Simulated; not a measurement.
# YbS2Na, PBEsol: a self-consistent calculation at fixed positions

Program: an electronic-structure code (development build), plane waves with its own PAW datasets. The cell is a slab in vacuum. It was generated, and needn't be a real material.

## Input

Lengths are in Å, energies in eV and positions fractional. Keys for the starting density, mixing and convergence are left out.

```yaml
crystal:
  lattice:
    - [6.838753, 0.0, 0.0]
    - [-1.10404, -3.674451, 0.0]
    - [0.0, 0.0, 19.44968351]
  atoms:
    - { symbol: Yb, position: [0.951333, 0.377637, 0.56297489], spin: 1.0 }
    - { symbol: S, position: [0.762071, 0.351183, 0.43702511] }
    - { symbol: S, position: [0.151689, 0.01884, 0.53400455] }
    - { symbol: Na, position: [0.474171, 0.674073, 0.47422603] }
kpoints:
  mp_grid: { grid: [3, 5, 1], shift: [0.0, 0.0, 0.0] }
magnetization:
  spin_polarized: true
scf:
  occupations: { method: fermi_dirac }
hamiltonian:
  pseudopotentials: { kind: paw }
  xc: pbesol
efield:
  axis: 3
  dipole_correction: true
basis:
  ecutwfc: 420
```

## Result

- Free energy: -16924.4018 eV per cell, -4231.1004 eV per atom (its zero depends on the PAW datasets)
- Energy extrapolated to zero smearing: -16924.3042 eV per cell
- Valence electrons: 45
- k-points at the start of the run: 8
- Spin: collinear
- Total spin moment of the cell: about 0.4 μB

Electrons near each atom are the smooth valence density's integral over a sphere (radii in Å: Yb 1.40, S 1.32, Na 1.40). The spheres may overlap, only waves up to 11 Å⁻¹ are summed, and the values aren't ionic charges. The spin moments are the program's own, from other spheres that don't overlap.

| Atom | Electrons | Spin moment, μB |
|---|---|---|
| Yb 1 | 22.28 | 0.27 |
| S 2 | 5.05 | 0.06 |
| S 3 | 5.48 | 0.01 |
| Na 4 | 8.23 | 0.00 |

Long-wave Fourier components of the smooth valence density, as the integral over the cell of the density times exp(-iG·r), in electrons:

| h k l | d, Å | Re | Im |
|---|---|---|---|
| 0 0 1 | 19.450 | -41.9 | 6.55 |
| 0 0 2 | 9.725 | 33.4 | -11.8 |
| 1 0 0 | 6.550 | 16.0 | 6.03 |
| 0 0 3 | 6.483 | -21.5 | 14.6 |
| 1 0 1 | 6.207 | -13.9 | 4.35 |
| 1 0 -1 | 6.207 | -14.6 | -14.8 |
| 1 0 2 | 5.432 | 8.98 | -14.4 |
| 1 0 -2 | 5.432 | 9.85 | 20.5 |
| 0 0 4 | 4.862 | 9.01 | -14.6 |
| 1 0 3 | 4.608 | -2.43 | 22.2 |
| 1 0 -3 | 4.608 | -2.85 | -22.4 |
| 1 0 4 | 3.904 | -4.33 | -26.5 |
| 1 0 -4 | 3.904 | -4.74 | 20.8 |
| 0 0 5 | 3.890 | 1.92 | 11.9 |

This state isn't known to be the ground state.
